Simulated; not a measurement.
# Rb4P6, r2SCAN: a self-consistent calculation at fixed positions

Program: an electronic-structure code (development build), plane waves with its own PAW datasets. The cell matches entry 1539581 of the Crystallography Open Database, at 0.991 times its volume per atom.

## Input

Lengths are in Å, energies in eV and positions fractional. Keys for the starting density, mixing and convergence are left out.

```yaml
crystal:
  lattice:
    - [-4.806528, 0.0, 4.491942]
    - [4.806528, 0.0, 4.491942]
    - [0.0, 7.293299, 4.491942]
  atoms:
    - { symbol: Rb, position: [0.718, 0.282, 0.0] }
    - { symbol: Rb, position: [0.282, 0.718, 0.0] }
    - { symbol: Rb, position: [0.75, 0.25, 0.5] }
    - { symbol: Rb, position: [0.25, 0.75, 0.5] }
    - { symbol: P, position: [0.1333, 0.1333, 0.147] }
    - { symbol: P, position: [0.2803, 0.2803, 0.853] }
    - { symbol: P, position: [0.8667, 0.8667, 0.853] }
    - { symbol: P, position: [0.7197, 0.7197, 0.147] }
    - { symbol: P, position: [0.8519, 0.8519, 0.2962] }
    - { symbol: P, position: [0.1481, 0.1481, 0.7038] }
kpoints:
  mp_grid: { grid: [3, 3, 3], shift: [0.0, 0.0, 0.0] }
magnetization:
  spin_polarized: false
scf:
  occupations: { method: fermi_dirac, width: 0.0296 }
  lower_state_search: "off"
hamiltonian:
  pseudopotentials: { kind: paw }
  xc: r2scan
basis:
  ecutwfc: 500
```

## Result

- Free energy: -17672.6727 eV per cell, -1767.2673 eV per atom (its zero depends on the PAW datasets)
- Energy extrapolated to zero smearing: -17672.6727 eV per cell
- Valence electrons: 66
- k-points at the start of the run: 8
- Spin: not polarised

Electrons near each atom are the smooth valence density's integral over a sphere (radii in Å: Rb 1.40, P 1.39). The spheres may overlap, only waves up to 11 Å⁻¹ are summed, and the values aren't ionic charges.

| Atom | Electrons |
|---|---|
| Rb 1 | 7.48 |
| Rb 2 | 7.48 |
| Rb 3 | 7.46 |
| Rb 4 | 7.46 |
| P 5 | 4.75 |
| P 6 | 4.75 |
| P 7 | 4.75 |
| P 8 | 4.75 |
| P 9 | 4.72 |
| P 10 | 4.72 |

Long-wave Fourier components of the smooth valence density, as its integral over the cell times exp(-iG·r), in electrons:

| h k l | d, Å | Re | Im |
|---|---|---|---|
| 0 0 1 | 7.293 | 7.91 | 0.00 |
| 0 1 0 | 5.986 | 5.64 | 0.00 |
| 0 1 1 | 5.986 | 5.64 | 0.00 |
| 1 0 0 | 5.986 | 5.64 | 0.00 |
| 1 0 1 | 5.986 | 5.64 | 0.00 |
| 1 -1 0 | 4.806 | -3.98 | 0.00 |
| 1 1 1 | 4.492 | -4.81 | 0.00 |
| 1 -1 1 | 4.013 | 5.91 | 0.00 |
| 1 -1 -1 | 4.013 | 5.91 | 0.00 |
| 0 1 2 | 3.907 | -6.90 | 0.00 |
| 0 1 -1 | 3.907 | -6.90 | 0.00 |
| 1 0 2 | 3.907 | -6.90 | 0.00 |
| 1 0 -1 | 3.907 | -6.90 | 0.00 |
| 1 1 0 | 3.825 | 14.1 | 0.00 |

This state isn't known to be the ground state.
